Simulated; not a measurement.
# Co6I4Cl2, PBE: a self-consistent calculation at fixed positions

Program: an electronic-structure code (development build), plane waves with its own PAW datasets. The cell is a known structure type with other elements put in, then strained and with its atoms displaced. It was generated, and needn't be a real material.

## Input

Lengths are in Å, energies in eV and positions fractional. Keys for the starting density, mixing and convergence are left out.

```yaml
crystal:
  lattice:
    - [4.263931, 0.145001, 0.025654]
    - [0.375675, 10.510613, 0.001678]
    - [0.051105, -0.007362, 8.151917]
  atoms:
    - { symbol: Co, position: [0.519701, 0.982542, 0.588555] }
    - { symbol: Co, position: [0.083103, 0.269252, 0.348012] }
    - { symbol: Co, position: [0.981298, 0.727957, 0.315957] }
    - { symbol: Co, position: [0.611736, 0.995531, 0.034147] }
    - { symbol: Co, position: [0.005831, 0.717262, 0.822174] }
    - { symbol: Co, position: [0.053416, 0.304566, 0.795994] }
    - { symbol: I, position: [0.556568, 0.725154, 0.583583] }
    - { symbol: I, position: [0.575019, 0.271704, 0.06525] }
    - { symbol: I, position: [0.019223, 0.996905, 0.316545] }
    - { symbol: I, position: [0.02487, 0.994558, 0.820277] }
    - { symbol: Cl, position: [0.420475, 0.737201, 0.073517] }
    - { symbol: Cl, position: [0.442384, 0.282344, 0.541122] }
kpoints:
  mp_grid: { grid: [4, 2, 3], shift: [0.5, 0.0, 0.5] }
magnetization:
  spin_polarized: false
scf:
  occupations: { method: fermi_dirac, width: 0.0118 }
  lower_state_search: "off"
hamiltonian:
  pseudopotentials: { kind: paw }
  xc: pbe
basis:
  ecutwfc: 420
```

## Result

- Free energy: -62953.8604 eV per cell, -5246.1550 eV per atom (its zero depends on the PAW datasets)
- Energy extrapolated to zero smearing: -62953.8491 eV per cell
- Valence electrons: 184
- k-points at the start of the run: 12
- Spin: not polarised

Electrons near each atom are the smooth valence density's integral over a sphere (radii in Å: Co 1.39, I 1.40, Cl 1.28). The spheres may overlap, only waves up to 11 Å⁻¹ are summed, and the values aren't ionic charges.

| Atom | Electrons |
|---|---|
| Co 1 | 16.07 |
| Co 2 | 16.11 |
| Co 3 | 15.93 |
| Co 4 | 16.17 |
| Co 5 | 15.97 |
| Co 6 | 15.86 |
| I 7 | 15.02 |
| I 8 | 14.98 |
| I 9 | 14.99 |
| I 10 | 15.05 |
| Cl 11 | 6.09 |
| Cl 12 | 6.17 |

Long-wave Fourier components of the smooth valence density, as its integral over the cell times exp(-iG·r), in electrons:

| h k l | d, Å | Re | Im |
|---|---|---|---|
| 0 1 0 | 10.492 | 45.4 | 3.78 |
| 0 0 1 | 8.152 | -1.37 | 7.35 |
| 0 1 -1 | 6.441 | 10.5 | -10.7 |
| 0 1 1 | 6.433 | -5.90 | -10.9 |
| 0 2 0 | 5.246 | -34.5 | 9.51 |
| 0 2 -1 | 4.414 | 10.1 | -3.75 |
| 0 2 1 | 4.409 | 2.64 | 7.50 |
| 1 0 0 | 4.256 | 22.3 | 2.91 |
| 0 0 2 | 4.076 | -10.1 | 16.9 |
| 1 1 0 | 4.043 | -17.3 | 10.4 |
| 1 -1 0 | 3.851 | 4.29 | 7.34 |
| 0 1 -2 | 3.801 | 4.07 | -0.78 |
| 0 1 2 | 3.797 | 10.9 | -9.06 |
| 1 0 1 | 3.792 | 0.81 | 6.68 |

This state isn't known to be the ground state.
